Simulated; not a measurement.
# VN, PBE +U: a self-consistent calculation at fixed positions

Program: an electronic-structure code (development build), plane waves with its own PAW datasets. The cell is a known structure type with other elements put in, at an estimated volume. It was generated, and needn't be a real material.

## Input

Lengths are in Å, energies in eV and positions fractional. Keys for the starting density, mixing and convergence are left out.

```yaml
crystal:
  lattice:
    - [0.0, 2.11663492, 2.11663492]
    - [2.11663492, 0.0, 2.11663492]
    - [2.11663492, 2.11663492, 0.0]
  atoms:
    - { symbol: V, position: [0.0, 0.0, 0.0], spin: 2.0 }
    - { symbol: "N", position: [0.5, 0.5, 0.5] }
kpoints:
  mp_grid: { grid: [7, 7, 7], shift: [0.0, 0.0, 0.0] }
magnetization:
  spin_polarized: true
scf:
  occupations: { method: fermi_dirac, width: 0.0784 }
hamiltonian:
  pseudopotentials: { kind: paw }
  xc: pbe
  hubbard:
    projectors: all-electron-ortho-atomic
    sites: [{ species: V, l: d, u_eff: 4.89 }]
basis:
  ecutwfc: 420
```

## Result

- Free energy: -3294.2997 eV per cell, -1647.1499 eV per atom (its zero depends on the PAW datasets)
- Energy extrapolated to zero smearing: -3294.2990 eV per cell
- Valence electrons: 18
- k-points at the start of the run: 172 (the crystal's symmetry wasn't imposed)
- Spin: collinear
- Total spin moment of the cell: about 2.0 μB

Electrons near each atom are the smooth valence density's integral over a sphere (radii in Å: V 1.40, N 1.02). The spheres may overlap, only waves up to 11 Å⁻¹ are summed, and the values aren't ionic charges. The spin moments are the program's own, from other spheres that don't overlap.

| Atom | Electrons | Spin moment, μB |
|---|---|---|
| V 1 | 12.65 | 1.61 |
| N 2 | 5.08 | -0.02 |

Eigenvalues of the Hubbard occupation matrices (spin up; spin down):

- V 1 3d: 0.15 0.30 0.30 0.98 0.98; 0.07 0.07 0.09 0.23 0.23

Long-wave Fourier components of the smooth valence density, as its integral over the cell times exp(-iG·r), in electrons:

| h k l | d, Å | Re | Im |
|---|---|---|---|
| 0 0 1 | 2.444 | 4.16 | 0.00 |
| 0 1 0 | 2.444 | 4.24 | 0.00 |
| 1 0 0 | 2.444 | 4.16 | 0.00 |
| 1 1 1 | 2.444 | 4.16 | 0.00 |
| 0 1 1 | 2.117 | 8.43 | 0.00 |
| 1 0 1 | 2.117 | 8.43 | 0.00 |
| 1 1 0 | 2.117 | 8.43 | 0.00 |
| 0 1 -1 | 1.497 | 4.88 | 0.00 |
| 1 0 -1 | 1.497 | 4.66 | 0.00 |
| 1 1 2 | 1.497 | 4.66 | 0.00 |
| 1 2 1 | 1.497 | 4.88 | 0.00 |
| 1 -1 0 | 1.497 | 4.88 | 0.00 |
| 2 1 1 | 1.497 | 4.66 | 0.00 |
| 0 1 2 | 1.276 | 1.97 | 0.00 |

This state isn't known to be the ground state.
